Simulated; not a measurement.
# F6Cs2Rh, a composed functional: a self-consistent calculation at fixed positions

Program: an electronic-structure code (development build), plane waves with its own PAW datasets. The cell is a known structure type with other elements put in, at an estimated volume. It was generated, and needn't be a real material.

## Input

Lengths are in Å, energies in eV and positions fractional. Keys for the starting density, mixing and convergence are left out.

```yaml
crystal:
  lattice:
    - [5.872825, 0.0, 0.0]
    - [-2.936412, 5.086017, 0.0]
    - [0.0, 0.0, 4.718104]
  atoms:
    - { symbol: F, position: [0.1626, 0.8374, 0.226] }
    - { symbol: F, position: [0.1626, 0.3252, 0.226] }
    - { symbol: F, position: [0.6748, 0.8374, 0.226] }
    - { symbol: F, position: [0.8374, 0.1626, 0.774] }
    - { symbol: F, position: [0.3252, 0.1626, 0.774] }
    - { symbol: F, position: [0.8374, 0.6748, 0.774] }
    - { symbol: Cs, position: [0.3333, 0.6667, 0.7088] }
    - { symbol: Cs, position: [0.6667, 0.3333, 0.2912] }
    - { symbol: Rh, position: [0.0, 0.0, 0.0] }
kpoints:
  mp_grid: { grid: [2, 2, 3], shift: [0, 0, 0] }
magnetization:
  spin_polarized: false
scf:
  occupations: { method: fermi_dirac, width: 0.0777 }
hamiltonian:
  pseudopotentials: { kind: paw }
  xc:
    exchange: pbe
    correlation: pbe
    exx: { coeff: 0.228, omega: 0.148 }
basis:
  ecutwfc: 420
```

## Result

The hybrid ran on the mesh above. Its free energy and density were then corrected to a 4×4×4 mesh, by adding the change that a PBE run showed between the two meshes.

- Free energy: -22606.0982 eV per cell, -2511.7887 eV per atom (its zero depends on the PAW datasets)
- Valence electrons: 77
- k-points at the start of the run: 6
- Spin: not polarised

Electrons near each atom are the smooth valence density's integral over a sphere (radii in Å: F 0.96, Cs 1.40, Rh 1.40). The spheres may overlap, only waves up to 11 Å⁻¹ are summed, and the values aren't ionic charges.

| Atom | Electrons |
|---|---|
| F 1 | 6.71 |
| F 2 | 6.71 |
| F 3 | 6.71 |
| F 4 | 6.71 |
| F 5 | 6.71 |
| F 6 | 6.71 |
| Cs 7 | 6.74 |
| Cs 8 | 6.74 |
| Rh 9 | 16.57 |

Long-wave Fourier components of the smooth valence density, as the integral over the cell of the density times exp(-iG·r), in electrons:

| h k l | d, Å | Re | Im |
|---|---|---|---|
| 0 1 0 | 5.086 | 15.6 | 0.00 |
| 1 0 0 | 5.086 | 15.6 | 0.00 |
| 1 -1 0 | 5.086 | 15.6 | 0.00 |
| 0 0 1 | 4.718 | 16.4 | 0.00 |
| 0 1 1 | 3.459 | 16.4 | 0.00 |
| 0 1 -1 | 3.459 | 10.5 | 0.00 |
| 1 0 1 | 3.459 | 10.5 | 0.00 |
| 1 0 -1 | 3.459 | 16.4 | 0.00 |
| 1 -1 1 | 3.459 | 16.4 | 0.00 |
| 1 -1 -1 | 3.459 | 10.5 | 0.00 |
| 1 1 0 | 2.936 | 5.17 | 0.00 |
| 1 -2 0 | 2.936 | 5.17 | 0.00 |
| 2 -1 0 | 2.936 | 5.17 | 0.00 |
| 0 2 0 | 2.543 | -7.79 | 0.00 |

This state isn't known to be the ground state.
